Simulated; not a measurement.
# WCu2S4, a composed functional: a self-consistent calculation at fixed positions

Program: an electronic-structure code (development build), plane waves with its own PAW datasets. The cell is strained, with displaced atoms. It was generated, and needn't be a real material.

## Input

Lengths are in Å, energies in eV and positions fractional. Keys for the starting density, mixing and convergence are left out.

```yaml
crystal:
  lattice:
    - [-0.000541, 5.318694, 0.000232]
    - [5.320356, -0.000541, 0.000258]
    - [2.659668, 2.658862, -4.920251]
  atoms:
    - { symbol: W, position: [0.992393, 0.995238, 0.003841] }
    - { symbol: Cu, position: [0.991581, 0.504142, 0.997409] }
    - { symbol: Cu, position: [0.508418, 0.009711, 0.994231] }
    - { symbol: S, position: [0.373072, 0.360512, 0.752163] }
    - { symbol: S, position: [0.64345, 0.112641, 0.238486] }
    - { symbol: S, position: [0.88294, 0.872151, 0.763177] }
    - { symbol: S, position: [0.132599, 0.635521, 0.229011] }
kpoints:
  mp_grid: { grid: [4, 4, 4], shift: [0.0, 0.0, 0.5] }
magnetization:
  spin_polarized: false
scf:
  occupations: { method: gaussian, width: 0.0648 }
  lower_state_search: "off"
hamiltonian:
  pseudopotentials: { kind: paw }
  xc: { exchange: b88, correlation: lyp }
basis:
  ecutwfc: 420
```

## Result

- Free energy: -27306.0274 eV per cell, -3900.8611 eV per atom (its zero depends on the PAW datasets)
- Energy extrapolated to zero smearing: -27306.0274 eV per cell
- Valence electrons: 76
- k-points at the start of the run: 32
- Spin: not polarised

Electrons near each atom are the smooth valence density's integral over a sphere (radii in Å: W 1.40, Cu 1.40, S 1.32). The spheres may overlap, only waves up to 11 Å⁻¹ are summed, and the values aren't ionic charges.

| Atom | Electrons |
|---|---|
| W 1 | 13.32 |
| Cu 2 | 19.26 |
| Cu 3 | 19.27 |
| S 4 | 5.57 |
| S 5 | 5.78 |
| S 6 | 5.75 |
| S 7 | 5.63 |

Long-wave Fourier components of the smooth valence density, as its integral over the cell times exp(-iG·r), in electrons:

| h k l | d, Å | Re | Im |
|---|---|---|---|
| 0 0 1 | 4.920 | 45.9 | 0.68 |
| 0 1 0 | 4.680 | 11.0 | -0.05 |
| 0 1 1 | 4.680 | 11.1 | 0.02 |
| 1 0 0 | 4.679 | 10.8 | 2.25 |
| 1 0 1 | 4.679 | 11.2 | 1.66 |
| 1 -1 0 | 3.762 | -22.5 | -1.12 |
| 1 1 1 | 3.761 | -22.5 | 1.32 |
| 1 -1 1 | 2.989 | -21.1 | 8.35 |
| 1 -1 -1 | 2.989 | -22.9 | -10.6 |
| 1 1 0 | 2.988 | -21.5 | 12.3 |
| 1 1 2 | 2.988 | -21.4 | -10.4 |
| 0 1 -1 | 2.792 | 6.35 | -0.04 |
| 0 1 2 | 2.792 | 6.28 | 0.24 |
| 1 0 -1 | 2.792 | 6.69 | 2.33 |

This state isn't known to be the ground state.
